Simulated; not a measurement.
# O6Ti2La2, r2SCAN: a self-consistent calculation at fixed positions

Program: an electronic-structure code (development build), plane waves with its own PAW datasets. The cell is a slab in vacuum. It was generated, and needn't be a real material.

## Input

Lengths are in Å, energies in eV and positions fractional. Keys for the starting density, mixing and convergence are left out.

```yaml
crystal:
  lattice:
    - [3.879406, 0.0, 0.0]
    - [0.006195, -4.005197, 0.0]
    - [0.0, 0.0, 19.2597]
  atoms:
    - { symbol: O, position: [0.484863, 0.993156, 0.150075] }
    - { symbol: O, position: [0.459351, 0.066847, 0.356308] }
    - { symbol: O, position: [0.03779, 0.5365, 0.145036] }
    - { symbol: O, position: [0.023903, 0.484017, 0.355128] }
    - { symbol: O, position: [0.462686, 0.546037, 0.040184] }
    - { symbol: O, position: [0.550014, 0.479259, 0.25038] }
    - { symbol: Ti, position: [0.50993, 0.506999, 0.156449], spin: 1.0 }
    - { symbol: Ti, position: [0.520689, 0.50945, 0.359059], spin: 1.0 }
    - { symbol: La, position: [0.020384, 0.967708, 0.060004] }
    - { symbol: La, position: [0.03834, 0.965916, 0.257708] }
kpoints:
  mp_grid: { grid: [5, 5, 1], shift: [0.0, 0.5, 0.0] }
magnetization:
  spin_polarized: true
scf:
  occupations: { method: fermi_dirac }
hamiltonian:
  pseudopotentials: { kind: paw }
  xc: r2scan
basis:
  ecutwfc: 500
```

## Result

- Free energy: -20964.7334 eV per cell, -2096.4733 eV per atom (its zero depends on the PAW datasets)
- Energy extrapolated to zero smearing: -20964.6651 eV per cell
- Valence electrons: 82
- k-points at the start of the run: 13
- Spin: collinear
- Total spin moment of the cell: about 0.3 μB

Electrons near each atom are the smooth valence density's integral over a sphere (radii in Å: O 0.95, Ti 1.40, La 1.40). The spheres may overlap, only waves up to 11 Å⁻¹ are summed, and the values aren't ionic charges. The spin moments are the program's own, from other spheres that don't overlap.

| Atom | Electrons | Spin moment, μB |
|---|---|---|
| O 1 | 5.78 | 0.00 |
| O 2 | 5.75 | -0.03 |
| O 3 | 5.83 | 0.01 |
| O 4 | 5.75 | -0.03 |
| O 5 | 5.60 | 0.00 |
| O 6 | 5.79 | -0.01 |
| Ti 7 | 12.21 | -0.20 |
| Ti 8 | 11.77 | 0.41 |
| La 9 | 8.17 | -0.02 |
| La 10 | 8.13 | 0.01 |

Long-wave Fourier components of the smooth valence density, as its integral over the cell times exp(-iG·r), in electrons:

| h k l | d, Å | Re | Im |
|---|---|---|---|
| 0 0 1 | 19.260 | 14.0 | -60.0 |
| 0 0 2 | 9.630 | -16.0 | -7.76 |
| 0 0 3 | 6.420 | 7.84 | -13.2 |
| 0 0 4 | 4.815 | -18.8 | -9.41 |
| 0 1 0 | 4.005 | -16.3 | 2.95 |
| 0 1 1 | 3.921 | 1.84 | 17.5 |
| 0 1 -1 | 3.921 | -0.41 | -7.63 |
| 1 0 0 | 3.879 | -15.8 | -3.90 |
| 0 0 5 | 3.852 | 3.55 | 16.0 |
| 1 0 1 | 3.803 | -1.64 | 10.3 |
| 1 0 -1 | 3.803 | 2.39 | -14.1 |
| 0 1 2 | 3.698 | 9.07 | -0.02 |
| 0 1 -2 | 3.698 | -1.09 | 3.16 |
| 1 0 2 | 3.598 | 3.07 | -2.21 |

This state isn't known to be the ground state.
